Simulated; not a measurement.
# NbS3, PBE: a self-consistent calculation at fixed positions

Program: an electronic-structure code (development build), plane waves with its own PAW datasets. The cell is a known structure type with other elements put in, then strained and with its atoms displaced. It was generated, and needn't be a real material.

## Input

Lengths are in Å, energies in eV and positions fractional. Keys for the starting density, mixing and convergence are left out.

```yaml
crystal:
  lattice:
    - [4.192641, -0.006284, -0.00234]
    - [-0.006284, 4.191778, 0.049907]
    - [-0.00234, 0.049907, 4.138576]
  atoms:
    - { symbol: Nb, position: [0.993359, 0.98115, 0.975723] }
    - { symbol: S, position: [0.000631, 0.505207, 0.511614] }
    - { symbol: S, position: [0.59883, 0.021183, 0.476256] }
    - { symbol: S, position: [0.557431, 0.601421, 0.985734] }
kpoints:
  mp_grid: { grid: [4, 4, 4], shift: [0.0, 0.5, 0.5] }
magnetization:
  spin_polarized: false
scf:
  occupations: { method: fermi_dirac }
  lower_state_search: "off"
hamiltonian:
  pseudopotentials: { kind: paw }
  xc: pbe
basis:
  ecutwfc: 420
```

## Result

- Free energy: -7257.0109 eV per cell, -1814.2527 eV per atom (its zero depends on the PAW datasets)
- Energy extrapolated to zero smearing: -7256.9521 eV per cell
- Valence electrons: 31
- k-points at the start of the run: 32
- Spin: not polarised

Electrons near each atom are the smooth valence density's integral over a sphere (radii in Å: Nb 1.40, S 1.32). The spheres may overlap, only waves up to 11 Å⁻¹ are summed, and the values aren't ionic charges.

| Atom | Electrons |
|---|---|
| Nb 1 | 11.08 |
| S 2 | 5.17 |
| S 3 | 5.20 |
| S 4 | 5.26 |

Long-wave Fourier components of the smooth valence density, as the integral over the cell of the density times exp(-iG·r), in electrons:

| h k l | d, Å | Re | Im |
|---|---|---|---|
| 1 0 0 | 4.193 | 5.98 | 4.07 |
| 0 1 0 | 4.191 | 5.64 | 3.05 |
| 0 0 1 | 4.138 | 4.90 | 1.42 |
| 0 1 1 | 2.980 | 4.23 | 2.94 |
| 1 -1 0 | 2.968 | 4.30 | 1.40 |
| 1 1 0 | 2.960 | 3.54 | 0.92 |
| 1 0 -1 | 2.947 | 3.55 | -1.48 |
| 1 0 1 | 2.943 | 3.76 | 1.14 |
| 0 1 -1 | 2.910 | 4.77 | 2.31 |
| 1 -1 -1 | 2.432 | 9.53 | -1.66 |
| 1 1 1 | 2.426 | 8.78 | -0.75 |
| 1 -1 1 | 2.392 | 9.43 | 0.39 |
| 1 1 -1 | 2.389 | 8.20 | -2.44 |
| 2 0 0 | 2.096 | 6.02 | -1.17 |

This state isn't known to be the ground state.
